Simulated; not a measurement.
# O6Ba2MoCo, r2SCAN: a self-consistent calculation at fixed positions

Program: an electronic-structure code (development build), plane waves with its own PAW datasets. The cell matches entry 4031513 of the Crystallography Open Database, at 0.979 times its volume per atom.

## Input

Lengths are in Å, energies in eV and positions fractional. Keys for the starting density, mixing and convergence are left out.

```yaml
crystal:
  lattice:
    - [0.0, 4.013921, 4.013921]
    - [4.013921, 0.0, 4.013921]
    - [4.013921, 4.013921, 0.0]
  atoms:
    - { symbol: O, position: [0.7386, 0.2614, 0.2614] }
    - { symbol: O, position: [0.2614, 0.7386, 0.2614] }
    - { symbol: O, position: [0.2614, 0.7386, 0.7386] }
    - { symbol: O, position: [0.7386, 0.2614, 0.7386] }
    - { symbol: O, position: [0.2614, 0.2614, 0.7386] }
    - { symbol: O, position: [0.7386, 0.7386, 0.2614] }
    - { symbol: Ba, position: [0.25, 0.25, 0.25] }
    - { symbol: Ba, position: [0.75, 0.75, 0.75] }
    - { symbol: Mo, position: [0.5, 0.5, 0.5] }
    - { symbol: Co, position: [0.0, 0.0, 0.0] }
kpoints:
  mp_grid: { grid: [4, 4, 4], shift: [0.0, 0.0, 0.0] }
magnetization:
  spin_polarized: false
scf:
  occupations: { method: fermi_dirac, width: 0.0178 }
  lower_state_search: "off"
hamiltonian:
  pseudopotentials: { kind: paw }
  xc: r2scan
total_charge: 2
basis:
  ecutwfc: 500
```

## Result

- Free energy: -25469.5229 eV per cell, -2546.9523 eV per atom (its zero depends on the PAW datasets)
- Energy extrapolated to zero smearing: -25469.5132 eV per cell
- Valence electrons: 85
- k-points at the start of the run: 8
- Spin: not polarised

Electrons near each atom are the smooth valence density's integral over a sphere (radii in Å: O 0.95, Ba 1.40, Mo 1.40, Co 1.39). The spheres may overlap, only waves up to 11 Å⁻¹ are summed, and the values aren't ionic charges.

| Atom | Electrons |
|---|---|
| O 1 | 5.64 |
| O 2 | 5.64 |
| O 3 | 5.64 |
| O 4 | 5.64 |
| O 5 | 5.64 |
| O 6 | 5.64 |
| Ba 7 | 7.30 |
| Ba 8 | 7.30 |
| Mo 9 | 13.51 |
| Co 10 | 16.22 |

Long-wave Fourier components of the smooth valence density, as its integral over the cell times exp(-iG·r), in electrons:

| h k l | d, Å | Re | Im |
|---|---|---|---|
| 0 0 1 | 4.635 | 1.91 | 0.00 |
| 0 1 0 | 4.635 | 1.91 | 0.00 |
| 1 0 0 | 4.635 | 1.91 | 0.00 |
| 1 1 1 | 4.635 | 1.91 | 0.00 |
| 0 1 1 | 4.014 | 23.0 | 0.00 |
| 1 0 1 | 4.014 | 23.0 | 0.00 |
| 1 1 0 | 4.014 | 23.0 | 0.00 |
| 0 1 -1 | 2.838 | 16.7 | 0.00 |
| 1 0 -1 | 2.838 | 16.7 | 0.00 |
| 1 1 2 | 2.838 | 16.7 | 0.00 |
| 1 2 1 | 2.838 | 16.7 | 0.00 |
| 1 -1 0 | 2.838 | 16.7 | 0.00 |
| 2 1 1 | 2.838 | 16.7 | 0.00 |
| 0 1 2 | 2.421 | 5.71 | 0.00 |

This state isn't known to be the ground state.
